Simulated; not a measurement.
# FeCr, PBE: a self-consistent calculation at fixed positions

Program: an electronic-structure code (development build), plane waves with its own PAW datasets. The cell is a known structure type with other elements put in, at an estimated volume, with no exact symmetry. It was generated, and needn't be a real material.

## Input

Lengths are in Å, energies in eV and positions fractional. Keys for the starting density, mixing and convergence are left out.

```yaml
crystal:
  lattice:
    - [2.67129777, -0.0073991, -0.09068043]
    - [-1.33475754, 2.23276777, 0.04010665]
    - [0.08445282, 0.10246215, 4.19612299]
  atoms:
    - { symbol: Fe, position: [0.300696539, 0.644741368, 0.241687699], spin: 3.15, spin_axis: [0.44117, -0.30276, -0.84481] }
    - { symbol: Cr, position: [0.675126067, 0.373963792, 0.738740855], spin: 2.36, spin_axis: [-0.53218, -0.19743, -0.82329] }
kpoints:
  mp_grid: { grid: [8, 8, 4], shift: [0.5, 0.0, 0.5] }
magnetization:
  noncollinear: true
  spin_orbit: false
scf:
  occupations: { method: methfessel_paxton, width: 0.0439 }
hamiltonian:
  pseudopotentials: { kind: paw }
  xc: pbe
basis:
  ecutwfc: 420
```

## Result

The moments were held by a constraint that the input above leaves out: spin_locking {"lock_directions": true}.

- Free energy: -7857.5869 eV per cell, -3928.7934 eV per atom (its zero depends on the PAW datasets)
- Energy extrapolated to zero smearing: -7857.5869 eV per cell
- Valence electrons: 30
- k-points at the start of the run: 128
- Spin: spinor wavefunctions
- Total spin moment of the cell: about (0.8, -0.6, -1.5) μB

Electrons near each atom are the smooth valence density's integral over a sphere (radii in Å: Fe 1.40, Cr 1.40). The spheres may overlap, only waves up to 11 Å⁻¹ are summed, and the values aren't ionic charges. The spin moments are the program's own, under a smooth weight round each atom that overlaps its neighbours', so an atom can show some of a neighbour's spin and they needn't add up to the total.

| Atom | Electrons | Spin moment (x, y, z), μB |
|---|---|---|
| Fe 1 | 15.87 | 0.77, -0.53, -1.48 |
| Cr 2 | 13.65 | 0.01, 0.00, -0.01 |

Long-wave Fourier components of the smooth valence density, as its integral over the cell times exp(-iG·r), in electrons:

| h k l | d, Å | Re | Im |
|---|---|---|---|
| 0 0 1 | 4.197 | -0.10 | -2.09 |
| 1 -1 0 | 2.294 | -7.65 | 0.72 |
| 1 0 0 | 2.290 | -6.35 | -2.28 |
| 0 1 0 | 2.228 | -10.8 | 2.08 |
| 0 0 2 | 2.098 | -15.5 | -1.88 |
| 1 -1 -1 | 2.033 | -13.4 | -1.81 |
| 1 0 -1 | 2.011 | 13.9 | -0.48 |
| 1 0 1 | 2.010 | -13.7 | -1.17 |
| 1 -1 1 | 1.994 | 12.9 | 3.37 |
| 0 1 1 | 1.986 | 11.2 | 1.21 |
| 0 1 -1 | 1.950 | -10.9 | 0.11 |
| 1 -1 -2 | 1.567 | 5.09 | -1.27 |
| 1 0 -2 | 1.548 | 4.08 | 1.19 |
| 1 0 2 | 1.547 | 4.03 | 2.20 |
